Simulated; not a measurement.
# YbS2Rb, PBE: a self-consistent calculation at fixed positions

Program: an electronic-structure code (development build), plane waves with its own PAW datasets. The cell matches entry 4030789 of the Crystallography Open Database, at 1.013 times its volume per atom.

## Input

Lengths are in Å, energies in eV and positions fractional. Keys for the starting density, mixing and convergence are left out.

```yaml
crystal:
  lattice:
    - [2.004291, 3.471526, 0.0]
    - [-2.004291, 3.471526, 0.0]
    - [0.0, -2.314351, 7.605688]
  atoms:
    - { symbol: Yb, position: [0.5, 0.5, 0.5] }
    - { symbol: S, position: [0.2308, 0.2308, 0.6924] }
    - { symbol: S, position: [0.7692, 0.7692, 0.3076] }
    - { symbol: Rb, position: [0.0, 0.0, 0.0] }
kpoints:
  mp_grid: { grid: [5, 5, 3], shift: [0.5, 0.5, 0.0] }
magnetization:
  spin_polarized: false
scf:
  occupations: { method: fermi_dirac }
  lower_state_search: "off"
hamiltonian:
  pseudopotentials: { kind: paw }
  xc: pbe
basis:
  ecutwfc: 420
```

## Result

- Free energy: -18872.8220 eV per cell, -4718.2055 eV per atom (its zero depends on the PAW datasets)
- Energy extrapolated to zero smearing: -18872.7167 eV per cell
- Valence electrons: 45
- k-points at the start of the run: 24
- Spin: not polarised

Electrons near each atom are the smooth valence density's integral over a sphere (radii in Å: Yb 1.40, S 1.32, Rb 1.40). The spheres may overlap, only waves up to 11 Å⁻¹ are summed, and the values aren't ionic charges.

| Atom | Electrons |
|---|---|
| Yb 1 | 21.98 |
| S 2 | 5.36 |
| S 3 | 5.36 |
| Rb 4 | 7.50 |

Long-wave Fourier components of the smooth valence density, as the integral over the cell of the density times exp(-iG·r), in electrons:

| h k l | d, Å | Re | Im |
|---|---|---|---|
| 0 0 1 | 7.606 | -18.3 | 0.00 |
| 0 0 2 | 3.803 | 18.1 | 0.00 |
| 0 1 0 | 3.432 | -11.9 | 0.00 |
| 1 1 -1 | 3.432 | -11.9 | 0.00 |
| 1 0 0 | 3.432 | -11.9 | 0.00 |
| 0 1 -1 | 3.321 | 15.9 | 0.00 |
| 1 0 -1 | 3.321 | 15.9 | 0.00 |
| 1 1 0 | 3.321 | 15.9 | 0.00 |
| 0 1 1 | 2.966 | 25.1 | 0.00 |
| 1 0 1 | 2.966 | 25.1 | 0.00 |
| 1 1 -2 | 2.966 | 25.1 | 0.00 |
| 0 1 -2 | 2.763 | -9.25 | 0.00 |
| 1 0 -2 | 2.763 | -9.25 | 0.00 |
| 1 1 1 | 2.763 | -9.24 | 0.00 |

This state isn't known to be the ground state.
